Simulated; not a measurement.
# Cu3N, a composed functional: a self-consistent calculation at fixed positions

Program: an electronic-structure code (development build), plane waves with its own PAW datasets. The cell matches entry 1010167 of the Crystallography Open Database, at 1.037 times its volume per atom.

## Input

Lengths are in Å, energies in eV and positions fractional. Keys for the starting density, mixing and convergence are left out.

```yaml
crystal:
  lattice:
    - [3.85376519, 0.0, 0.0]
    - [0.0, 3.85376519, 0.0]
    - [0.0, 0.0, 3.85376519]
  atoms:
    - { symbol: Cu, position: [0.5, 0.0, 0.0], spin: 1.0 }
    - { symbol: Cu, position: [0.0, 0.5, 0.0], spin: 1.0 }
    - { symbol: Cu, position: [0.0, 0.0, 0.5], spin: 1.0 }
    - { symbol: "N", position: [0.0, 0.0, 0.0] }
kpoints:
  mp_grid: { grid: [3, 3, 3], shift: [0, 0, 0] }
magnetization:
  spin_polarized: true
scf:
  occupations: { method: fermi_dirac }
hamiltonian:
  pseudopotentials: { kind: paw }
  xc:
    exchange: pbe
    correlation: pbe
    exx: [{ coeff: 0.162, omega: 0.786 }, { coeff: 0.106 }]
basis:
  ecutwfc: 420
```

## Result

The hybrid ran on the mesh above. Its free energy and density were then corrected to a 5×5×5 mesh, by adding the change that a PBE run showed between the two meshes.

- Free energy: -20256.5661 eV per cell, -5064.1415 eV per atom (its zero depends on the PAW datasets)
- Valence electrons: 62
- k-points at the start of the run: 4
- Spin: collinear, with every site's spin moment under 0.01 μB

Electrons near each atom are the smooth valence density's integral over a sphere (radii in Å: Cu 1.40, N 1.02). The spheres may overlap, only waves up to 11 Å⁻¹ are summed, and the values aren't ionic charges.

| Atom | Electrons |
|---|---|
| Cu 1 | 18.95 |
| Cu 2 | 18.95 |
| Cu 3 | 18.95 |
| N 4 | 5.03 |

Long-wave Fourier components of the smooth valence density, as its integral over the cell times exp(-iG·r), in electrons:

| h k l | d, Å | Re | Im |
|---|---|---|---|
| 0 0 1 | 3.854 | 19.9 | 0.00 |
| 0 1 0 | 3.854 | 19.9 | 0.00 |
| 1 0 0 | 3.854 | 19.9 | 0.00 |
| 0 1 1 | 2.725 | -10.8 | 0.00 |
| 0 1 -1 | 2.725 | -10.8 | 0.00 |
| 1 0 1 | 2.725 | -10.8 | 0.00 |
| 1 0 -1 | 2.725 | -10.8 | 0.00 |
| 1 1 0 | 2.725 | -10.8 | 0.00 |
| 1 -1 0 | 2.725 | -10.8 | 0.00 |
| 1 1 1 | 2.225 | -34.6 | 0.00 |
| 1 1 -1 | 2.225 | -34.6 | 0.00 |
| 1 -1 1 | 2.225 | -34.6 | 0.00 |
| 1 -1 -1 | 2.225 | -34.6 | 0.00 |
| 0 0 2 | 1.927 | 35.2 | 0.00 |

This state isn't known to be the ground state.
